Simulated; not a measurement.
# O8Na2Au2, r2SCAN: a self-consistent calculation at fixed positions

Program: an electronic-structure code (development build), plane waves with its own PAW datasets. The cell is a known structure type with other elements put in, then strained and with its atoms displaced. It was generated, and needn't be a real material.

## Input

Lengths are in Å, energies in eV and positions fractional. Keys for the starting density, mixing and convergence are left out.

```yaml
crystal:
  lattice:
    - [0.020755, 5.371103, -0.046225]
    - [5.256335, 0.020755, 0.022433]
    - [2.617683, 2.738917, -5.076686]
  atoms:
    - { symbol: O, position: [0.809823, 0.290908, 0.74135] }
    - { symbol: O, position: [0.315759, 0.471751, 0.731036] }
    - { symbol: O, position: [0.449921, 0.998705, 0.713839] }
    - { symbol: O, position: [0.976545, 0.808061, 0.709157] }
    - { symbol: O, position: [0.663135, 0.545385, 0.286476] }
    - { symbol: O, position: [0.141564, 0.672795, 0.27904] }
    - { symbol: O, position: [0.050212, 0.184969, 0.286868] }
    - { symbol: O, position: [0.546207, 0.058157, 0.267889] }
    - { symbol: Na, position: [0.246373, 0.256965, 0.512542] }
    - { symbol: Na, position: [0.789062, 0.752679, 0.480652] }
    - { symbol: Au, position: [0.528569, 0.977478, 0.012251] }
    - { symbol: Au, position: [0.010134, 0.46488, 0.013022] }
kpoints:
  mp_grid: { grid: [4, 4, 4], shift: [0.5, 0.0, 0.5] }
magnetization:
  spin_polarized: false
scf:
  occupations: { method: cold, width: 0.1614 }
  lower_state_search: "off"
hamiltonian:
  pseudopotentials: { kind: paw }
  xc: r2scan
basis:
  ecutwfc: 500
```

## Result

- Free energy: -33826.3564 eV per cell, -2818.8630 eV per atom (its zero depends on the PAW datasets)
- Energy extrapolated to zero smearing: -33826.3530 eV per cell
- Valence electrons: 104
- k-points at the start of the run: 32
- Spin: not polarised

Electrons near each atom are the smooth valence density's integral over a sphere (radii in Å: O 0.95, Na 1.40, Au 1.40). The spheres may overlap, only waves up to 11 Å⁻¹ are summed, and the values aren't ionic charges.

| Atom | Electrons |
|---|---|
| O 1 | 5.55 |
| O 2 | 5.55 |
| O 3 | 5.38 |
| O 4 | 5.39 |
| O 5 | 5.42 |
| O 6 | 5.43 |
| O 7 | 5.52 |
| O 8 | 5.50 |
| Na 9 | 8.86 |
| Na 10 | 8.94 |
| Au 11 | 18.26 |
| Au 12 | 18.37 |

Long-wave Fourier components of the smooth valence density, as its integral over the cell times exp(-iG·r), in electrons:

| h k l | d, Å | Re | Im |
|---|---|---|---|
| 0 0 1 | 5.064 | 7.56 | -2.77 |
| 1 0 1 | 4.779 | 0.19 | 1.66 |
| 1 0 0 | 4.711 | 2.87 | 1.00 |
| 0 1 0 | 4.681 | 0.12 | -2.78 |
| 0 1 1 | 4.649 | 2.12 | -0.92 |
| 1 1 1 | 3.771 | -19.1 | 0.42 |
| 1 -1 0 | 3.742 | -18.5 | 4.71 |
| 1 -1 1 | 3.035 | -34.7 | 8.99 |
| 1 1 2 | 3.033 | -33.4 | 2.15 |
| 1 1 0 | 3.016 | -34.9 | 3.21 |
| 1 -1 -1 | 2.984 | -34.9 | 8.60 |
| 1 0 2 | 2.881 | -1.51 | 2.29 |
| 0 1 -1 | 2.852 | -1.79 | -2.13 |
| 1 0 -1 | 2.836 | -4.20 | 2.38 |

This state isn't known to be the ground state.
